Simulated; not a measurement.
# Si2Ca2O8Li4, a composed functional: a self-consistent calculation at fixed positions

Program: an electronic-structure code (development build), plane waves with its own PAW datasets. The cell is a slab in vacuum. It was generated, and needn't be a real material.

## Input

Lengths are in Å, energies in eV and positions fractional. Keys for the starting density, mixing and convergence are left out.

```yaml
crystal:
  lattice:
    - [4.735062, 0.0, 0.0]
    - [-2.115636, -4.256338, 0.0]
    - [0.0, 0.0, 20.752676]
  atoms:
    - { symbol: Si, position: [0.203243, 0.760924, 0.113937] }
    - { symbol: Si, position: [0.582281, 0.424748, 0.303643] }
    - { symbol: Ca, position: [0.528408, 0.437023, 0.015475] }
    - { symbol: Ca, position: [0.903563, 0.071195, 0.215215] }
    - { symbol: O, position: [0.390907, 0.020266, 0.178113] }
    - { symbol: O, position: [0.751065, 0.643694, 0.368088] }
    - { symbol: O, position: [0.416839, 0.919591, 0.054923] }
    - { symbol: O, position: [0.773892, 0.561931, 0.236658] }
    - { symbol: O, position: [0.86483, 0.747079, 0.111983] }
    - { symbol: O, position: [0.208216, 0.345605, 0.290022] }
    - { symbol: O, position: [0.209178, 0.441938, 0.132941] }
    - { symbol: O, position: [0.572171, 0.074793, 0.309568] }
    - { symbol: Li, position: [0.848074, 0.133432, 0.067028] }
    - { symbol: Li, position: [0.258938, 0.777528, 0.264923] }
    - { symbol: Li, position: [0.517807, 0.405423, 0.166115] }
    - { symbol: Li, position: [0.961538, 0.023693, 0.358266] }
kpoints:
  mp_grid: { grid: [4, 4, 1], shift: [0.0, 0.5, 0.0] }
magnetization:
  spin_polarized: false
scf:
  occupations: { method: fermi_dirac }
  lower_state_search: "off"
hamiltonian:
  pseudopotentials: { kind: paw }
  xc: { exchange: r2scan, correlation: pbe }
basis:
  ecutwfc: 500
```

## Result

- Free energy: -10307.8431 eV per cell, -644.2402 eV per atom (its zero depends on the PAW datasets)
- Energy extrapolated to zero smearing: -10307.7375 eV per cell
- Valence electrons: 88
- k-points at the start of the run: 8
- Spin: not polarised

Electrons near each atom are the smooth valence density's integral over a sphere (radii in Å: Si 1.40, Ca 1.40, O 0.95, Li 1.40). The spheres may overlap, only waves up to 11 Å⁻¹ are summed, and the values aren't ionic charges.

| Atom | Electrons |
|---|---|
| Si 1 | 7.73 |
| Si 2 | 6.96 |
| Ca 3 | 8.29 |
| Ca 4 | 8.68 |
| O 5 | 5.85 |
| O 6 | 5.75 |
| O 7 | 5.93 |
| O 8 | 5.91 |
| O 9 | 5.90 |
| O 10 | 5.87 |
| O 11 | 5.93 |
| O 12 | 5.81 |
| Li 13 | 3.28 |
| Li 14 | 3.69 |
| Li 15 | 5.35 |
| Li 16 | 3.86 |

Long-wave Fourier components of the smooth valence density, as its integral over the cell times exp(-iG·r), in electrons:

| h k l | d, Å | Re | Im |
|---|---|---|---|
| 0 0 1 | 20.753 | 25.0 | -63.3 |
| 0 0 2 | 10.376 | -19.2 | -16.7 |
| 0 0 3 | 6.918 | 6.81 | -1.13 |
| 0 0 4 | 5.188 | 0.97 | -12.2 |
| 0 1 0 | 4.256 | -0.98 | -0.86 |
| 1 0 0 | 4.240 | -7.60 | 5.35 |
| 0 1 1 | 4.170 | -2.77 | -1.46 |
| 0 1 -1 | 4.170 | 0.68 | 2.37 |
| 1 0 1 | 4.154 | -2.79 | -4.69 |
| 1 0 -1 | 4.154 | -11.0 | -5.55 |
| 0 0 5 | 4.151 | -1.05 | -1.17 |
| 1 -1 0 | 4.033 | 8.40 | -5.26 |
| 1 -1 1 | 3.959 | -2.46 | -6.65 |
| 1 -1 -1 | 3.959 | 1.32 | 3.17 |

This state isn't known to be the ground state.
